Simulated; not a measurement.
# YNaS2, PBE: a self-consistent calculation at fixed positions

Program: an electronic-structure code (development build), plane waves with its own PAW datasets. The cell is a known structure type with other elements put in, at an estimated volume. It was generated, and needn't be a real material.

## Input

Lengths are in Å, energies in eV and positions fractional. Keys for the starting density, mixing and convergence are left out.

```yaml
crystal:
  lattice:
    - [3.80387, 0.0, 0.0]
    - [-1.901935, 3.29425, 0.0]
    - [0.0, -2.196164, 6.899736]
  atoms:
    - { symbol: "Y", position: [0.5, 0.0, 0.5] }
    - { symbol: Na, position: [0.0, 0.0, 0.0] }
    - { symbol: S, position: [0.23444, 0.46888, 0.70332] }
    - { symbol: S, position: [0.76556, 0.53112, 0.29668] }
kpoints:
  mp_grid: { grid: [6, 6, 3], shift: [0.0, 0.0, 0.5] }
magnetization:
  spin_polarized: false
scf:
  occupations: { method: fermi_dirac, width: 0.0244 }
  lower_state_search: "off"
hamiltonian:
  pseudopotentials: { kind: paw }
  xc: pbe
basis:
  ecutwfc: 420
```

## Result

- Free energy: -7146.2242 eV per cell, -1786.5560 eV per atom (its zero depends on the PAW datasets)
- Energy extrapolated to zero smearing: -7146.2242 eV per cell
- Valence electrons: 32
- k-points at the start of the run: 34
- Spin: not polarised

Electrons near each atom are the smooth valence density's integral over a sphere (radii in Å: Y 1.40, Na 1.40, S 1.32). The spheres may overlap, only waves up to 11 Å⁻¹ are summed, and the values aren't ionic charges.

| Atom | Electrons |
|---|---|
| Y 1 | 9.08 |
| Na 2 | 8.21 |
| S 3 | 5.51 |
| S 4 | 5.51 |

Long-wave Fourier components of the smooth valence density, as its integral over the cell times exp(-iG·r), in electrons:

| h k l | d, Å | Re | Im |
|---|---|---|---|
| 0 0 1 | 6.900 | -4.01 | 0.00 |
| 0 0 2 | 3.450 | 7.50 | 0.00 |
| 0 1 -1 | 3.253 | 1.75 | 0.00 |
| 1 0 0 | 3.253 | 1.75 | 0.00 |
| 1 -1 0 | 3.253 | 1.75 | 0.00 |
| 0 1 0 | 3.139 | 6.57 | 0.00 |
| 1 0 -1 | 3.139 | 6.57 | 0.00 |
| 1 -1 1 | 3.139 | 6.57 | 0.00 |
| 0 1 -2 | 2.779 | 15.6 | 0.00 |
| 1 0 1 | 2.779 | 15.6 | 0.00 |
| 1 -1 -1 | 2.779 | 15.6 | 0.00 |
| 0 1 1 | 2.578 | 3.74 | 0.00 |
| 1 0 -2 | 2.578 | 3.74 | 0.00 |
| 1 -1 2 | 2.578 | 3.74 | 0.00 |

This state isn't known to be the ground state.
